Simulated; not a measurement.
# NbTiO4, r2SCAN: a self-consistent calculation at fixed positions

Program: an electronic-structure code (development build), plane waves with its own PAW datasets. The cell is a crystal's, with a point defect. It was generated, and needn't be a real material.

## Input

Lengths are in Å, energies in eV and positions fractional. Keys for the starting density, mixing and convergence are left out.

```yaml
crystal:
  lattice:
    - [4.685947, 0.07858, 0.123403]
    - [0.07858, 4.396201, -0.038178]
    - [0.079465, -0.024585, 2.932153]
  atoms:
    - { symbol: Nb, position: [0.01759, 0.01425, 0.016201] }
    - { symbol: Ti, position: [0.501687, 0.523488, 0.456853] }
    - { symbol: O, position: [0.27319, 0.333255, 0.008837] }
    - { symbol: O, position: [0.191426, 0.826297, 0.471406] }
    - { symbol: O, position: [0.708813, 0.723868, 0.995334] }
    - { symbol: O, position: [0.805977, 0.188642, 0.535619] }
kpoints:
  mp_grid: { grid: [4, 4, 6], shift: [0.5, 0.0, 0.0] }
magnetization:
  spin_polarized: false
scf:
  occupations: { method: fermi_dirac, width: 0.0105 }
  lower_state_search: "off"
hamiltonian:
  pseudopotentials: { kind: paw }
  xc: r2scan
basis:
  ecutwfc: 500
```

## Result

- Free energy: -9348.4079 eV per cell, -1558.0680 eV per atom (its zero depends on the PAW datasets)
- Energy extrapolated to zero smearing: -9348.4072 eV per cell
- Valence electrons: 49
- k-points at the start of the run: 48
- Spin: not polarised

Electrons near each atom are the smooth valence density's integral over a sphere (radii in Å: Nb 1.40, Ti 1.40, O 0.95). The spheres may overlap, only waves up to 11 Å⁻¹ are summed, and the values aren't ionic charges.

| Atom | Electrons |
|---|---|
| Nb 1 | 12.98 |
| Ti 2 | 11.84 |
| O 3 | 5.88 |
| O 4 | 6.05 |
| O 5 | 5.86 |
| O 6 | 5.94 |

Long-wave Fourier components of the smooth valence density, as the integral over the cell of the density times exp(-iG·r), in electrons:

| h k l | d, Å | Re | Im |
|---|---|---|---|
| 1 0 0 | 4.679 | 1.69 | -0.99 |
| 0 1 0 | 4.394 | 1.00 | 0.93 |
| 1 1 0 | 3.261 | 16.0 | -2.03 |
| 1 -1 0 | 3.148 | 16.8 | 2.68 |
| 0 0 1 | 2.929 | -0.16 | -2.51 |
| 1 0 1 | 2.545 | 5.15 | 0.44 |
| 0 1 -1 | 2.458 | 3.86 | -1.92 |
| 1 0 -1 | 2.424 | 8.46 | -1.83 |
| 0 1 1 | 2.416 | 6.38 | 0.41 |
| 2 0 0 | 2.339 | -1.77 | -2.07 |
| 1 1 1 | 2.205 | -13.8 | -0.73 |
| 1 -1 1 | 2.199 | 9.99 | -1.07 |
| 0 2 0 | 2.197 | 0.11 | -0.08 |
| 1 1 -1 | 2.154 | -13.0 | 2.54 |

This state isn't known to be the ground state.
